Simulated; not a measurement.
# MnO2H2, revPBE: a self-consistent calculation at fixed positions

Program: an electronic-structure code (development build), plane waves with its own PAW datasets. The cell is strained, with displaced atoms. It was generated, and needn't be a real material.

## Input

Lengths are in Å, energies in eV and positions fractional. Keys for the starting density, mixing and convergence are left out.

```yaml
crystal:
  lattice:
    - [1.613876, 2.75301, -0.006023]
    - [-1.583025, 2.735198, -0.022567]
    - [0.022806, -0.022754, 4.368407]
  atoms:
    - { symbol: Mn, position: [0.999542, 0.01544, 0.013663] }
    - { symbol: O, position: [0.363812, 0.317615, 0.230939] }
    - { symbol: O, position: [0.665989, 0.65365, 0.765105] }
    - { symbol: H, position: [0.297856, 0.337605, 0.434172] }
    - { symbol: H, position: [0.682965, 0.671535, 0.535649] }
kpoints:
  mp_grid: { grid: [6, 7, 4], shift: [0.5, 0.0, 0.0] }
magnetization:
  spin_polarized: false
scf:
  occupations: { method: fermi_dirac }
  lower_state_search: "off"
hamiltonian:
  pseudopotentials: { kind: paw }
  xc: revpbe
basis:
  ecutwfc: 420
```

## Result

- Free energy: -5069.7999 eV per cell, -1013.9600 eV per atom (its zero depends on the PAW datasets)
- Energy extrapolated to zero smearing: -5069.7040 eV per cell
- Valence electrons: 29
- k-points at the start of the run: 84
- Spin: not polarised

Electrons near each atom are the smooth valence density's integral over a sphere (radii in Å: Mn 1.40, O 0.95, H 0.66). The spheres may overlap, only waves up to 11 Å⁻¹ are summed, and the values aren't ionic charges.

| Atom | Electrons |
|---|---|
| Mn 1 | 14.69 |
| O 2 | 5.94 |
| O 3 | 5.81 |
| H 4 | 1.24 |
| H 5 | 0.96 |

Long-wave Fourier components of the smooth valence density, as its integral over the cell times exp(-iG·r), in electrons:

| h k l | d, Å | Re | Im |
|---|---|---|---|
| 0 0 1 | 4.368 | 12.1 | -1.16 |
| 1 0 0 | 2.776 | 4.70 | 0.46 |
| 0 1 0 | 2.749 | 5.24 | -1.34 |
| 1 1 0 | 2.744 | 5.70 | -0.92 |
| 1 0 1 | 2.347 | 2.42 | -0.21 |
| 0 1 -1 | 2.341 | 15.3 | 0.29 |
| 1 0 -1 | 2.339 | 14.7 | 0.17 |
| 1 1 -1 | 2.335 | 2.09 | 0.00 |
| 1 1 1 | 2.313 | 15.4 | -1.41 |
| 0 1 1 | 2.312 | 2.06 | -2.24 |
| 0 0 2 | 2.184 | 1.90 | -1.47 |
| 0 1 -2 | 1.722 | 8.94 | 0.82 |
| 1 0 2 | 1.720 | 8.40 | -1.15 |
| 1 1 -2 | 1.718 | 7.44 | 0.45 |

This state isn't known to be the ground state.
